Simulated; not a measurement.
# InSb, r2SCAN with spin-orbit coupling: a self-consistent calculation at fixed positions

Program: an electronic-structure code (development build), plane waves with its own PAW datasets. The cell matches entry 1540804 of the Crystallography Open Database, at 1.021 times its volume per atom.

## Input

Lengths are in Å, energies in eV and positions fractional. Keys for the starting density, mixing and convergence are left out.

```yaml
crystal:
  lattice:
    - [5.657375, 0.0, 0.0]
    - [0.0, 2.939459, 0.0]
    - [0.0, 0.0, 3.087489]
  atoms:
    - { symbol: In, position: [0.0, 0.0, 0.0] }
    - { symbol: Sb, position: [0.5, 0.0, 0.25] }
kpoints:
  mp_grid: { grid: [3, 6, 6], shift: [0.5, 0.5, 0.0] }
magnetization:
  noncollinear: true
  spin_orbit: true
scf:
  occupations: { method: fermi_dirac, width: 0.0285 }
hamiltonian:
  pseudopotentials: { kind: paw_fr }
  xc: r2scan
basis:
  ecutwfc: 500
```

## Result

- Free energy: -12090.2063 eV per cell, -6045.1032 eV per atom (its zero depends on the PAW datasets)
- Energy extrapolated to zero smearing: -12090.2045 eV per cell
- Valence electrons: 28
- k-points at the start of the run: 24
- Spin: spinor wavefunctions, with every site's spin moment under 0.01 μB

Electrons near each atom are the smooth valence density's integral over a sphere (radii in Å: In 1.40, Sb 1.40). The spheres may overlap, only waves up to 11 Å⁻¹ are summed, and the values aren't ionic charges.

| Atom | Electrons |
|---|---|
| In 1 | 11.50 |
| Sb 2 | 13.13 |

Long-wave Fourier components of the smooth valence density, as its integral over the cell times exp(-iG·r), in electrons:

| h k l | d, Å | Re | Im |
|---|---|---|---|
| 1 0 0 | 5.657 | -1.70 | 0.00 |
| 0 0 1 | 3.087 | 7.75 | -9.09 |
| 0 1 0 | 2.939 | 16.1 | 0.00 |
| 2 0 0 | 2.829 | 15.5 | 0.00 |
| 1 0 1 | 2.710 | 6.86 | 8.12 |
| 1 0 -1 | 2.710 | 6.86 | -8.12 |
| 1 1 0 | 2.608 | -1.28 | 0.00 |
| 1 -1 0 | 2.608 | -1.28 | 0.00 |
| 0 1 1 | 2.129 | 5.17 | -6.31 |
| 0 1 -1 | 2.129 | 5.17 | 6.31 |
| 2 0 1 | 2.086 | 5.03 | -6.09 |
| 2 0 -1 | 2.086 | 5.03 | 6.09 |
| 2 1 0 | 2.038 | 10.8 | 0.00 |
| 2 -1 0 | 2.038 | 10.8 | 0.00 |

This state isn't known to be the ground state.
